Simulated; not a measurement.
# Au4Sn2, PBE: a self-consistent calculation at fixed positions

Program: an electronic-structure code (development build), plane waves with its own PAW datasets. The cell is a known structure type with other elements put in, then strained and with its atoms displaced. It was generated, and needn't be a real material.

## Input

Lengths are in Å, energies in eV and positions fractional. Keys for the starting density, mixing and convergence are left out.

```yaml
crystal:
  lattice:
    - [0.027563, 3.986316, 3.994084]
    - [3.968036, 0.020542, 4.001106]
    - [3.938609, 3.96391, 0.049969]
  atoms:
    - { symbol: Au, position: [0.622665, 0.621487, 0.636538] }
    - { symbol: Au, position: [0.136905, 0.635933, 0.606828] }
    - { symbol: Au, position: [0.628552, 0.622435, 0.129531] }
    - { symbol: Au, position: [0.622948, 0.129786, 0.624622] }
    - { symbol: Sn, position: [0.000808, 0.000464, 0.993436] }
    - { symbol: Sn, position: [0.260712, 0.244612, 0.245666] }
kpoints:
  mp_grid: { grid: [4, 4, 4], shift: [0.5, 0.0, 0.5] }
magnetization:
  spin_polarized: false
scf:
  occupations: { method: fermi_dirac }
  lower_state_search: "off"
hamiltonian:
  pseudopotentials: { kind: paw }
  xc: pbe
basis:
  ecutwfc: 420
```

## Result

- Free energy: -64645.9351 eV per cell, -10774.3225 eV per atom (its zero depends on the PAW datasets)
- Energy extrapolated to zero smearing: -64645.8993 eV per cell
- Valence electrons: 104
- k-points at the start of the run: 32
- Spin: not polarised

Electrons near each atom are the smooth valence density's integral over a sphere (radii in Å: Au 1.40, Sn 1.40). The spheres may overlap, only waves up to 11 Å⁻¹ are summed, and the values aren't ionic charges.

| Atom | Electrons |
|---|---|
| Au 1 | 17.86 |
| Au 2 | 17.88 |
| Au 3 | 17.89 |
| Au 4 | 17.87 |
| Sn 5 | 12.04 |
| Sn 6 | 12.04 |

Long-wave Fourier components of the smooth valence density, as its integral over the cell times exp(-iG·r), in electrons:

| h k l | d, Å | Re | Im |
|---|---|---|---|
| 1 1 1 | 4.609 | -11.3 | -10.1 |
| 0 1 0 | 4.577 | -10.5 | 10.8 |
| 1 0 0 | 4.566 | -12.5 | 10.0 |
| 0 0 1 | 4.532 | -11.2 | 10.4 |
| 1 1 0 | 3.972 | 2.73 | 0.11 |
| 1 0 1 | 3.965 | -0.45 | 0.75 |
| 0 1 1 | 3.939 | 0.51 | -0.19 |
| 2 1 1 | 2.821 | 15.3 | 0.39 |
| 1 2 1 | 2.817 | 15.2 | -0.20 |
| 1 -1 0 | 2.795 | 15.1 | -1.69 |
| 1 1 2 | 2.794 | 15.2 | 3.40 |
| 0 1 -1 | 2.791 | 14.9 | -1.38 |
| 1 0 -1 | 2.777 | 15.2 | 1.99 |
| 2 2 1 | 2.410 | 18.2 | -20.5 |

This state isn't known to be the ground state.
